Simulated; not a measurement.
# O9BaTa2Bi2, a composed functional: a self-consistent calculation at fixed positions

Program: an electronic-structure code (development build), plane waves with its own PAW datasets. The cell is strained, with displaced atoms. It was generated, and needn't be a real material.

## Input

Lengths are in Å, energies in eV and positions fractional. Keys for the starting density, mixing and convergence are left out.

```yaml
crystal:
  lattice:
    - [-0.013935, 4.008743, -0.018414]
    - [4.026037, -0.013935, 0.034981]
    - [1.892076, 2.057399, -13.1177]
  atoms:
    - { symbol: O, position: [0.3322, 0.339272, 0.320825] }
    - { symbol: O, position: [0.653105, 0.643719, 0.682424] }
    - { symbol: Ba, position: [0.00816, 0.00016, 0.002457] }
    - { symbol: Ta, position: [0.418864, 0.406813, 0.174568] }
    - { symbol: Ta, position: [0.608145, 0.596722, 0.82401] }
    - { symbol: O, position: [0.507242, 0.494886, 0.001268] }
    - { symbol: O, position: [0.732352, 0.260901, 0.498447] }
    - { symbol: O, position: [0.237051, 0.738216, 0.502836] }
    - { symbol: O, position: [0.919829, 0.41129, 0.149969] }
    - { symbol: O, position: [0.422303, 0.934607, 0.156131] }
    - { symbol: O, position: [0.055051, 0.573529, 0.846725] }
    - { symbol: O, position: [0.591713, 0.07957, 0.839618] }
    - { symbol: Bi, position: [0.202433, 0.194667, 0.599248] }
    - { symbol: Bi, position: [0.811319, 0.804595, 0.40404] }
kpoints:
  mp_grid: { grid: [5, 5, 2], shift: [0.0, 0.0, 0.5] }
magnetization:
  spin_polarized: false
scf:
  occupations: { method: fermi_dirac }
  lower_state_search: "off"
hamiltonian:
  pseudopotentials: { kind: paw }
  xc: { exchange: r2scan, correlation: pbe }
basis:
  ecutwfc: 500
```

## Result

- Free energy: -55795.8205 eV per cell, -3985.4157 eV per atom (its zero depends on the PAW datasets)
- Energy extrapolated to zero smearing: -55795.8203 eV per cell
- Valence electrons: 120
- k-points at the start of the run: 25
- Spin: not polarised

Electrons near each atom are the smooth valence density's integral over a sphere (radii in Å: O 0.95, Ba 1.40, Ta 1.40, Bi 1.40). The spheres may overlap, only waves up to 11 Å⁻¹ are summed, and the values aren't ionic charges.

| Atom | Electrons |
|---|---|
| O 1 | 5.68 |
| O 2 | 5.72 |
| Ba 3 | 7.41 |
| Ta 4 | 11.54 |
| Ta 5 | 11.77 |
| O 6 | 5.70 |
| O 7 | 5.65 |
| O 8 | 5.65 |
| O 9 | 5.80 |
| O 10 | 5.80 |
| O 11 | 5.83 |
| O 12 | 5.80 |
| Bi 13 | 12.40 |
| Bi 14 | 12.41 |

Long-wave Fourier components of the smooth valence density, as its integral over the cell times exp(-iG·r), in electrons:

| h k l | d, Å | Re | Im |
|---|---|---|---|
| 0 0 1 | 13.124 | -0.35 | 0.36 |
| 0 0 2 | 6.562 | 4.82 | -0.74 |
| 0 0 3 | 4.375 | -21.7 | -1.76 |
| 0 1 0 | 3.989 | -13.5 | -1.20 |
| 0 1 1 | 3.969 | -14.3 | -1.22 |
| 1 0 1 | 3.968 | -14.9 | 1.75 |
| 1 0 0 | 3.957 | -12.3 | 1.78 |
| 0 1 -1 | 3.681 | -2.65 | 0.17 |
| 1 0 2 | 3.657 | -4.81 | 1.09 |
| 0 1 2 | 3.633 | -5.90 | 0.25 |
| 1 0 -1 | 3.632 | -2.03 | 1.07 |
| 0 0 4 | 3.281 | -14.5 | -0.72 |
| 0 1 -2 | 3.221 | 25.2 | 0.54 |
| 1 0 3 | 3.200 | 25.8 | -2.97 |

This state isn't known to be the ground state.
